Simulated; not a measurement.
# TeSc, r2SCAN: a self-consistent calculation at fixed positions

Program: an electronic-structure code (development build), plane waves with its own PAW datasets. The system is an isolated atom, molecule or cluster in a periodic box.

## Input

Lengths are in Å, energies in eV and positions fractional. Keys for the starting density, mixing and convergence are left out.

```yaml
crystal:
  lattice:
    - [13.31348, 0.0, 0.0]
    - [0.0, 14.585619, 0.0]
    - [0.0, 0.0, 10.825466]
  atoms:
    - { symbol: Te, position: [0.608669613, 0.370951303, 0.48398504], spin: 2.0 }
    - { symbol: Sc, position: [0.391330387, 0.629048697, 0.51601496], spin: 1.0 }
kpoints:
  mp_grid: { grid: [1, 1, 1], shift: [0.0, 0.0, 0.0] }
magnetization:
  spin_polarized: true
scf:
  occupations: { method: fermi_dirac }
hamiltonian:
  pseudopotentials: { kind: paw }
  xc: r2scan
basis:
  ecutwfc: 500
```

## Result

- Free energy: -9129.6656 eV per cell, -4564.8328 eV per atom (its zero depends on the PAW datasets)
- Energy extrapolated to zero smearing: -9129.5663 eV per cell
- Valence electrons: 27
- k-points at the start of the run: 1
- Spin: collinear
- Total spin moment of the cell: about 3.9 μB

Electrons near each atom are the smooth valence density's integral over a sphere (radii in Å: Te 1.40, Sc 1.40). The spheres may overlap, only waves up to 11 Å⁻¹ are summed, and the values aren't ionic charges. The spin moments are the program's own, from other spheres that don't overlap.

| Atom | Electrons | Spin moment, μB |
|---|---|---|
| Te 1 | 13.88 | 1.38 |
| Sc 2 | 9.34 | 2.03 |

Long-wave Fourier components of the smooth valence density, as its integral over the cell times exp(-iG·r), in electrons:

| h k l | d, Å | Re | Im |
|---|---|---|---|
| 0 1 0 | 14.586 | -18.0 | -3.99 |
| 1 0 0 | 13.313 | -20.2 | 3.46 |
| 0 0 1 | 10.825 | -25.4 | -0.54 |
| 1 1 0 | 9.833 | 25.1 | 0.68 |
| 1 -1 0 | 9.833 | 1.95 | -5.29 |
| 0 1 1 | 8.693 | 15.2 | 4.13 |
| 0 1 -1 | 8.693 | 18.8 | 3.41 |
| 1 0 1 | 8.399 | 20.6 | -2.86 |
| 1 0 -1 | 8.399 | 17.5 | -3.67 |
| 0 2 0 | 7.293 | -1.22 | 5.02 |
| 1 1 1 | 7.279 | -23.4 | -1.15 |
| 1 1 -1 | 7.279 | -24.0 | -0.14 |
| 1 -1 1 | 7.279 | -4.25 | 4.95 |
| 1 -1 -1 | 7.279 | 0.56 | 5.03 |

A later search on this cell and these settings reached a state 28 meV per atom lower, so the state above isn't the ground state.
